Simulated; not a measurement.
# Cr2Ce2W4O2, a composed functional +U: a self-consistent calculation at fixed positions

Program: an electronic-structure code (development build), plane waves with its own PAW datasets. The cell is a known structure type with other elements put in, at an estimated volume. It was generated, and needn't be a real material.

## Input

Lengths are in Å, energies in eV and positions fractional. Keys for the starting density, mixing and convergence are left out.

```yaml
crystal:
  lattice:
    - [0.0, 0.0, 3.623002]
    - [0.0095, -7.77922, 0.0]
    - [5.634585, 0.0, 1.811501]
  atoms:
    - { symbol: Cr, position: [0.5, 0.5, 0.0] }
    - { symbol: Cr, position: [0.0, 0.0, 0.0] }
    - { symbol: Ce, position: [0.26555, 0.79203, 0.4689] }
    - { symbol: Ce, position: [0.73445, 0.20797, 0.5311] }
    - { symbol: W, position: [0.5426, 0.8019, 0.9148] }
    - { symbol: W, position: [0.4574, 0.1981, 0.0852] }
    - { symbol: O, position: [0.8348, 0.9404, 0.3304] }
    - { symbol: O, position: [0.1652, 0.0596, 0.6696] }
    - { symbol: W, position: [0.865, 0.5299, 0.27] }
    - { symbol: W, position: [0.135, 0.4701, 0.73] }
kpoints:
  mp_grid: { grid: [5, 3, 3], shift: [0.0, 0.5, 0.0] }
magnetization:
  spin_polarized: false
scf:
  occupations: { method: fermi_dirac }
hamiltonian:
  pseudopotentials: { kind: paw }
  xc: { exchange: rpbe, correlation: pbe }
  hubbard:
    projectors: all-electron-ortho-atomic
    sites:
      - { species: Ce, l: f, u_eff: 5.77 }
      - { species: Cr, l: d, u_eff: 6.01 }
      - { species: W, l: d, u_eff: 3.8 }
basis:
  ecutwfc: 420
```

## Result

- Free energy: -62619.4976 eV per cell, -6261.9498 eV per atom (its zero depends on the PAW datasets)
- Energy extrapolated to zero smearing: -62619.3649 eV per cell
- Valence electrons: 120
- k-points at the start of the run: 23
- Spin: not polarised

Electrons near each atom are the smooth valence density's integral over a sphere (radii in Å: Cr 1.40, Ce 1.40, W 1.40, O 0.95). The spheres may overlap, only waves up to 11 Å⁻¹ are summed, and the values aren't ionic charges.

| Atom | Electrons |
|---|---|
| Cr 1 | 14.58 |
| Cr 2 | 14.50 |
| Ce 3 | 9.58 |
| Ce 4 | 9.58 |
| W 5 | 12.53 |
| W 6 | 12.53 |
| O 7 | 5.76 |
| O 8 | 5.76 |
| W 9 | 12.55 |
| W 10 | 12.55 |

Eigenvalues of the Hubbard occupation matrices (for one spin):

- Cr 1 3d: 0.33 0.36 0.38 0.77 0.79
- Cr 2 3d: 0.18 0.35 0.45 0.80 0.81
- Ce 3 4f: 0.03 0.04 0.04 0.04 0.05 0.08 0.09
- Ce 4 4f: 0.03 0.04 0.04 0.04 0.05 0.08 0.09
- W 5 5d: 0.34 0.40 0.52 0.54 0.67
- W 6 5d: 0.34 0.40 0.52 0.54 0.67
- W 9 5d: 0.35 0.42 0.44 0.63 0.66
- W 10 5d: 0.35 0.42 0.44 0.63 0.66

Long-wave Fourier components of the smooth valence density, as its integral over the cell times exp(-iG·r), in electrons:

| h k l | d, Å | Re | Im |
|---|---|---|---|
| 0 1 0 | 7.779 | -0.78 | 0.00 |
| 0 0 1 | 5.635 | 18.9 | 0.00 |
| 0 1 1 | 4.566 | -0.38 | 0.00 |
| 0 1 -1 | 4.561 | -0.42 | 0.00 |
| 0 2 0 | 3.890 | 20.2 | 0.00 |
| 1 0 0 | 3.449 | -1.40 | 0.00 |
| 1 0 1 | 3.449 | -1.41 | 0.00 |
| 0 2 1 | 3.203 | 8.19 | 0.00 |
| 0 2 -1 | 3.199 | 16.3 | 0.00 |
| 1 1 1 | 3.154 | 8.15 | 0.00 |
| 1 -1 0 | 3.154 | 8.16 | 0.00 |
| 1 1 0 | 3.153 | 9.23 | 0.00 |
| 1 -1 1 | 3.153 | 9.24 | 0.00 |
| 0 0 2 | 2.817 | 14.3 | 0.00 |

This state isn't known to be the ground state.
